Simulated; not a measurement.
# SU, PBE: a self-consistent calculation at fixed positions

Program: an electronic-structure code (development build), plane waves with its own PAW datasets. The cell is a known structure type with other elements put in, at an estimated volume. It was generated, and needn't be a real material.

## Input

Lengths are in Å, energies in eV and positions fractional. Keys for the starting density, mixing and convergence are left out.

```yaml
crystal:
  lattice:
    - [0.0, 2.764276, 2.764276]
    - [2.764276, 0.0, 2.764276]
    - [2.764276, 2.764276, 0.0]
  atoms:
    - { symbol: S, position: [0.0, 0.0, 0.0] }
    - { symbol: U, position: [0.5, 0.5, 0.5] }
kpoints:
  mp_grid: { grid: [6, 6, 6], shift: [0.0, 0.0, 0.0] }
magnetization:
  spin_polarized: false
scf:
  occupations: { method: gaussian, width: 0.0596 }
  lower_state_search: "off"
hamiltonian:
  pseudopotentials: { kind: paw }
  xc: pbe
basis:
  ecutwfc: 420
```

## Result

- Free energy: -14995.0720 eV per cell, -7497.5360 eV per atom (its zero depends on the PAW datasets)
- Energy extrapolated to zero smearing: -14995.0638 eV per cell
- Valence electrons: 20
- k-points at the start of the run: 16
- Spin: not polarised

Electrons near each atom are the smooth valence density's integral over a sphere (radii in Å: S 1.32, U 1.40). The spheres may overlap, only waves up to 11 Å⁻¹ are summed, and the values aren't ionic charges.

| Atom | Electrons |
|---|---|
| S 1 | 5.62 |
| U 2 | 10.94 |

Long-wave Fourier components of the smooth valence density, as the integral over the cell of the density times exp(-iG·r), in electrons:

| h k l | d, Å | Re | Im |
|---|---|---|---|
| 0 0 1 | 3.192 | -3.12 | 0.00 |
| 0 1 0 | 3.192 | -3.12 | 0.00 |
| 1 0 0 | 3.192 | -3.12 | 0.00 |
| 1 1 1 | 3.192 | -3.12 | 0.00 |
| 0 1 1 | 2.764 | 6.91 | 0.00 |
| 1 0 1 | 2.764 | 6.91 | 0.00 |
| 1 1 0 | 2.764 | 6.91 | 0.00 |
| 0 1 -1 | 1.955 | 2.60 | 0.00 |
| 1 0 -1 | 1.955 | 2.60 | 0.00 |
| 1 1 2 | 1.955 | 2.60 | 0.00 |
| 1 -1 0 | 1.955 | 2.60 | 0.00 |
| 1 2 1 | 1.955 | 2.60 | 0.00 |
| 2 1 1 | 1.955 | 2.60 | 0.00 |
| 0 1 2 | 1.667 | -0.68 | 0.00 |

This state isn't known to be the ground state.
